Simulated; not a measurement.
# SrInHSi, r2SCAN: a self-consistent calculation at fixed positions

Program: an electronic-structure code (development build), plane waves with its own PAW datasets. The cell is a known structure type with other elements put in, at an estimated volume, with no exact symmetry. It was generated, and needn't be a real material.

## Input

Lengths are in Å, energies in eV and positions fractional. Keys for the starting density, mixing and convergence are left out.

```yaml
crystal:
  lattice:
    - [2.09890014, 3.76859096, -0.01403997]
    - [-2.26781674, 3.86611426, -0.0461351]
    - [0.03833534, -0.04149792, 5.26150069]
  atoms:
    - { symbol: Sr, position: [0.995357, 0.00902, 0.984896] }
    - { symbol: In, position: [0.668753, 0.674582, 0.537278] }
    - { symbol: H, position: [0.677526, 0.674722, 0.902272] }
    - { symbol: Si, position: [0.329315, 0.334707, 0.449101] }
kpoints:
  mp_grid: { grid: [5, 5, 4], shift: [0.5, 0.0, 0.5] }
magnetization:
  spin_polarized: false
scf:
  occupations: { method: fermi_dirac }
  lower_state_search: "off"
hamiltonian:
  pseudopotentials: { kind: paw }
  xc: r2scan
basis:
  ecutwfc: 500
```

## Result

- Free energy: -9823.4625 eV per cell, -2455.8656 eV per atom (its zero depends on the PAW datasets)
- Energy extrapolated to zero smearing: -9823.4622 eV per cell
- Valence electrons: 28
- k-points at the start of the run: 50
- Spin: not polarised

Electrons near each atom are the smooth valence density's integral over a sphere (radii in Å: Sr 1.40, In 1.40, H 0.66, Si 1.40). The spheres may overlap, only waves up to 11 Å⁻¹ are summed, and the values aren't ionic charges.

| Atom | Electrons |
|---|---|
| Sr 1 | 7.98 |
| In 2 | 11.68 |
| H 3 | 0.67 |
| Si 4 | 3.31 |

Long-wave Fourier components of the smooth valence density, as its integral over the cell times exp(-iG·r), in electrons:

| h k l | d, Å | Re | Im |
|---|---|---|---|
| 0 0 1 | 5.261 | -4.88 | 2.80 |
| 0 1 0 | 3.862 | 0.31 | 6.83 |
| 1 1 0 | 3.814 | -0.71 | -6.71 |
| 1 0 0 | 3.717 | 0.07 | 7.06 |
| 0 1 -1 | 3.143 | 11.0 | -5.14 |
| 1 1 -1 | 3.111 | 6.96 | 5.31 |
| 0 1 1 | 3.083 | 6.13 | -5.82 |
| 1 1 1 | 3.066 | 11.2 | 4.08 |
| 1 0 1 | 3.042 | 6.24 | -5.30 |
| 1 0 -1 | 3.029 | 10.7 | -4.42 |
| 0 0 2 | 2.630 | 10.5 | -1.30 |
| 1 2 0 | 2.240 | 9.19 | -0.97 |
| 0 1 -2 | 2.195 | -1.26 | 2.87 |
| 1 -1 0 | 2.182 | 8.81 | 0.44 |

This state isn't known to be the ground state.
